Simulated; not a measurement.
# I6Tm2, r2SCAN: a self-consistent calculation at fixed positions

Program: an electronic-structure code (development build), plane waves with its own PAW datasets. The cell is a known structure type with other elements put in, at an estimated volume. It was generated, and needn't be a real material.

## Input

Lengths are in Å, energies in eV and positions fractional. Keys for the starting density, mixing and convergence are left out.

```yaml
crystal:
  lattice:
    - [7.25784, 0.0, 0.0]
    - [-3.62892, 6.285476, 0.0]
    - [0.0, 0.0, 6.616163]
  atoms:
    - { symbol: I, position: [0.31705, 0.0, 0.25] }
    - { symbol: I, position: [0.31705, 0.31705, 0.75] }
    - { symbol: I, position: [0.0, 0.31705, 0.25] }
    - { symbol: I, position: [0.68295, 0.0, 0.75] }
    - { symbol: I, position: [0.68295, 0.68295, 0.25] }
    - { symbol: I, position: [0.0, 0.68295, 0.75] }
    - { symbol: Tm, position: [0.0, 0.0, 0.0] }
    - { symbol: Tm, position: [0.0, 0.0, 0.5] }
kpoints:
  mp_grid: { grid: [3, 3, 3], shift: [0.0, 0.0, 0.0] }
magnetization:
  spin_polarized: false
scf:
  occupations: { method: fermi_dirac }
  lower_state_search: standard
hamiltonian:
  pseudopotentials: { kind: paw }
  xc: r2scan
basis:
  ecutwfc: 500
```

## Result

- Free energy: -71021.5882 eV per cell, -8877.6985 eV per atom (its zero depends on the PAW datasets)
- Energy extrapolated to zero smearing: -71021.2650 eV per cell
- Valence electrons: 148
- k-points at the start of the run: 14 (the crystal's symmetry wasn't imposed)
- Spin: not polarised

Electrons near each atom are the smooth valence density's integral over a sphere (radii in Å: I 1.40, Tm 1.40). The spheres may overlap, only waves up to 11 Å⁻¹ are summed, and the values aren't ionic charges.

| Atom | Electrons |
|---|---|
| I 1 | 15.17 |
| I 2 | 15.17 |
| I 3 | 15.17 |
| I 4 | 15.17 |
| I 5 | 15.17 |
| I 6 | 15.17 |
| Tm 7 | 21.05 |
| Tm 8 | 21.05 |

Long-wave Fourier components of the smooth valence density, as the integral over the cell of the density times exp(-iG·r), in electrons:

| h k l | d, Å | Re | Im |
|---|---|---|---|
| 0 1 0 | 6.285 | 46.5 | 0.00 |
| 1 0 0 | 6.285 | 46.5 | 0.00 |
| 1 -1 0 | 6.285 | 46.5 | 0.00 |
| 0 0 2 | 3.308 | -32.7 | 0.00 |
| 1 1 1 | 3.182 | -54.6 | 0.00 |
| 1 1 -1 | 3.182 | 54.6 | 0.00 |
| 1 -2 1 | 3.182 | -54.6 | 0.00 |
| 1 -2 -1 | 3.182 | 54.6 | 0.00 |
| 2 -1 1 | 3.182 | 54.6 | 0.00 |
| 2 -1 -1 | 3.182 | -54.6 | 0.00 |
| 0 2 0 | 3.143 | 25.1 | 0.00 |
| 2 0 0 | 3.143 | 25.1 | 0.00 |
| 2 -2 0 | 3.143 | 25.1 | 0.00 |
| 0 1 2 | 2.927 | 27.2 | 0.00 |

This state isn't known to be the ground state. Spin polarisation was switched off, and a magnetic state may lie much lower.
